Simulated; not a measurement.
# Ba2Cd2Sb2F2, r2SCAN: a self-consistent calculation at fixed positions

Program: an electronic-structure code (development build), plane waves with its own PAW datasets. The cell is strained, with displaced atoms. It was generated, and needn't be a real material.

## Input

Lengths are in Å, energies in eV and positions fractional. Keys for the starting density, mixing and convergence are left out.

```yaml
crystal:
  lattice:
    - [4.738713, 0.098464, 0.195597]
    - [0.098464, 4.711936, 0.070461]
    - [0.416037, 0.149872, 9.710807]
  atoms:
    - { symbol: Ba, position: [0.269339, 0.249376, 0.353234] }
    - { symbol: Ba, position: [0.746241, 0.763574, 0.643276] }
    - { symbol: Cd, position: [0.247036, 0.755335, 0.991553] }
    - { symbol: Cd, position: [0.744414, 0.255214, 0.992025] }
    - { symbol: Sb, position: [0.242347, 0.267077, 0.818262] }
    - { symbol: Sb, position: [0.741483, 0.759171, 0.179324] }
    - { symbol: F, position: [0.252679, 0.743948, 0.503106] }
    - { symbol: F, position: [0.741662, 0.257065, 0.501201] }
kpoints:
  mp_grid: { grid: [4, 4, 2], shift: [0.5, 0.5, 0.0] }
magnetization:
  spin_polarized: false
scf:
  occupations: { method: fermi_dirac }
  lower_state_search: "off"
hamiltonian:
  pseudopotentials: { kind: paw }
  xc: r2scan
total_charge: -2
basis:
  ecutwfc: 500
```

## Result

- Free energy: -43071.6174 eV per cell, -5383.9522 eV per atom (its zero depends on the PAW datasets)
- Energy extrapolated to zero smearing: -43071.5439 eV per cell
- Valence electrons: 106
- k-points at the start of the run: 16
- Spin: not polarised

Electrons near each atom are the smooth valence density's integral over a sphere (radii in Å: Ba 1.40, Cd 1.40, Sb 1.40, F 0.96). The spheres may overlap, only waves up to 11 Å⁻¹ are summed, and the values aren't ionic charges.

| Atom | Electrons |
|---|---|
| Ba 1 | 7.40 |
| Ba 2 | 7.41 |
| Cd 3 | 18.87 |
| Cd 4 | 18.87 |
| Sb 5 | 13.32 |
| Sb 6 | 13.28 |
| F 7 | 6.74 |
| F 8 | 6.74 |

Long-wave Fourier components of the smooth valence density, as its integral over the cell times exp(-iG·r), in electrons:

| h k l | d, Å | Re | Im |
|---|---|---|---|
| 0 0 1 | 9.683 | 25.7 | 2.13 |
| 0 0 2 | 4.841 | 27.8 | 2.83 |
| 1 0 0 | 4.723 | -1.71 | 0.05 |
| 0 1 0 | 4.707 | -0.57 | 0.05 |
| 1 0 1 | 4.391 | 12.7 | 1.53 |
| 0 1 1 | 4.281 | 11.7 | -1.27 |
| 0 1 -1 | 4.188 | -11.7 | 1.44 |
| 1 0 -1 | 4.113 | -11.4 | -1.39 |
| 1 0 2 | 3.530 | 23.4 | 0.77 |
| 0 1 2 | 3.423 | 23.0 | -1.17 |
| 1 1 0 | 3.402 | 13.0 | 1.36 |
| 0 1 -2 | 3.329 | -22.9 | 1.88 |
| 1 1 1 | 3.293 | 13.5 | 1.06 |
| 1 -1 0 | 3.270 | -13.2 | 0.52 |

This state isn't known to be the ground state.
